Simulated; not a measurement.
# Pb2CaHf2, r2SCANh: a self-consistent calculation at fixed positions

Program: an electronic-structure code (development build), plane waves with its own PAW datasets. The cell is a known structure type with other elements put in, at an estimated volume. It was generated, and needn't be a real material.

## Input

Lengths are in Å, energies in eV and positions fractional. Keys for the starting density, mixing and convergence are left out.

```yaml
crystal:
  lattice:
    - [0.0, 4.732079, 0.0]
    - [4.732079, 0.0, 0.0]
    - [2.366039, 2.366039, -6.09775]
  atoms:
    - { symbol: Pb, position: [0.386, 0.386, 0.228] }
    - { symbol: Pb, position: [0.614, 0.614, 0.772] }
    - { symbol: Ca, position: [0.0, 0.0, 0.0] }
    - { symbol: Hf, position: [0.75, 0.25, 0.5] }
    - { symbol: Hf, position: [0.25, 0.75, 0.5] }
kpoints:
  mp_grid: { grid: [2, 2, 2], shift: [0, 0, 0] }
magnetization:
  spin_polarized: false
scf:
  occupations: { method: cold, width: 0.2092 }
hamiltonian:
  pseudopotentials: { kind: paw }
  xc: r2scanh
basis:
  ecutwfc: 500
```

## Result

The hybrid ran on the mesh above. Its free energy and density were then corrected to a 4×4×3 mesh, by adding the change that an r2SCAN run showed between the two meshes.

- Free energy: -57123.9355 eV per cell, -11424.7871 eV per atom (its zero depends on the PAW datasets)
- Valence electrons: 90
- k-points at the start of the run: 4
- Spin: not polarised

Electrons near each atom are the smooth valence density's integral over a sphere (radii in Å: Pb 1.40, Ca 1.40, Hf 1.40). The spheres may overlap, only waves up to 11 Å⁻¹ are summed, and the values aren't ionic charges.

| Atom | Electrons |
|---|---|
| Pb 1 | 12.39 |
| Pb 2 | 12.39 |
| Ca 3 | 8.29 |
| Hf 4 | 23.87 |
| Hf 5 | 23.87 |

Long-wave Fourier components of the smooth valence density, as its integral over the cell times exp(-iG·r), in electrons:

| h k l | d, Å | Re | Im |
|---|---|---|---|
| 0 0 1 | 6.098 | -34.9 | 0.00 |
| 0 1 0 | 4.412 | -8.26 | 0.00 |
| 1 0 0 | 4.412 | -8.26 | 0.00 |
| 0 1 1 | 4.412 | -8.26 | 0.00 |
| 1 0 1 | 4.412 | -8.26 | 0.00 |
| 1 1 1 | 3.346 | -14.1 | 0.00 |
| 1 -1 0 | 3.346 | -14.1 | 0.00 |
| 0 1 2 | 3.084 | 14.1 | 0.00 |
| 0 1 -1 | 3.084 | 14.1 | 0.00 |
| 1 0 2 | 3.084 | 14.1 | 0.00 |
| 1 0 -1 | 3.084 | 14.1 | 0.00 |
| 0 0 2 | 3.049 | 25.8 | 0.00 |
| 1 1 0 | 2.933 | 41.5 | 0.00 |
| 1 1 2 | 2.933 | 41.5 | 0.00 |

This state isn't known to be the ground state.
